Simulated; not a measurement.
# W2C2, PBE +U: a self-consistent calculation at fixed positions

Program: an electronic-structure code (development build), plane waves with its own PAW datasets. The cell matches entry 2102301 of the Crystallography Open Database, at 0.971 times its volume per atom.

## Input

Lengths are in Å, energies in eV and positions fractional. Keys for the starting density, mixing and convergence are left out.

```yaml
crystal:
  lattice:
    - [2.86591119, 0.0, 0.0]
    - [-1.43295559, 2.48195137, 0.0]
    - [0.0, 0.0, 5.60271032]
  atoms:
    - { symbol: W, position: [0.0, 0.0, 0.0], spin: 1, spin_axis: [-0.74219, 0.2927, 0.60289] }
    - { symbol: W, position: [0.0, 0.0, 0.5], spin: 1, spin_axis: [0.34569, -0.67804, -0.64866] }
    - { symbol: C, position: [0.66667, 0.33333, 0.25] }
    - { symbol: C, position: [0.66667, 0.33333, 0.75] }
kpoints:
  mp_grid: { grid: [7, 7, 3], shift: [0.0, 0.0, 0.5] }
magnetization:
  noncollinear: true
  spin_orbit: false
scf:
  occupations: { method: gaussian, width: 0.0471 }
hamiltonian:
  pseudopotentials: { kind: paw }
  xc: pbe
  hubbard:
    projectors: all-electron-ortho-atomic
    sites: [{ species: W, l: d, u_eff: 2.33 }]
basis:
  ecutwfc: 420
```

## Result

- Free energy: -21266.1877 eV per cell, -5316.5469 eV per atom (its zero depends on the PAW datasets)
- Energy extrapolated to zero smearing: -21266.1870 eV per cell
- Valence electrons: 36
- k-points at the start of the run: 147
- Spin: spinor wavefunctions, with every site's spin moment under 0.01 μB

Electrons near each atom are the smooth valence density's integral over a sphere (radii in Å: W 1.40, C 1.06). The spheres may overlap, only waves up to 11 Å⁻¹ are summed, and the values aren't ionic charges.

| Atom | Electrons |
|---|---|
| W 1 | 13.15 |
| W 2 | 13.15 |
| C 3 | 4.19 |
| C 4 | 4.19 |

Eigenvalues of the Hubbard occupation matrices (spin and orbital together):

- W 1 5d: 0.43 0.43 0.43 0.43 0.49 0.49 0.49 0.49 0.53 0.53
- W 2 5d: 0.43 0.43 0.43 0.43 0.49 0.49 0.49 0.49 0.53 0.53

Long-wave Fourier components of the smooth valence density, as its integral over the cell times exp(-iG·r), in electrons:

| h k l | d, Å | Re | Im |
|---|---|---|---|
| 0 0 2 | 2.801 | 9.08 | 0.00 |
| 1 0 0 | 2.482 | 9.50 | 3.20 |
| 1 -1 0 | 2.482 | 9.50 | -3.20 |
| 0 1 0 | 2.482 | 9.50 | -3.20 |
| 1 0 2 | 1.858 | 7.60 | -1.81 |
| 1 0 -2 | 1.858 | 7.60 | -1.81 |
| 1 -1 2 | 1.858 | 7.60 | 1.81 |
| 1 -1 -2 | 1.858 | 7.60 | 1.81 |
| 0 1 2 | 1.858 | 7.60 | 1.81 |
| 0 1 -2 | 1.858 | 7.60 | 1.81 |
| 2 -1 0 | 1.433 | 3.91 | 0.00 |
| 1 1 0 | 1.433 | 3.91 | 0.00 |
| 1 -2 0 | 1.433 | 3.91 | 0.00 |
| 0 0 4 | 1.401 | 3.55 | 0.00 |

This state isn't known to be the ground state.
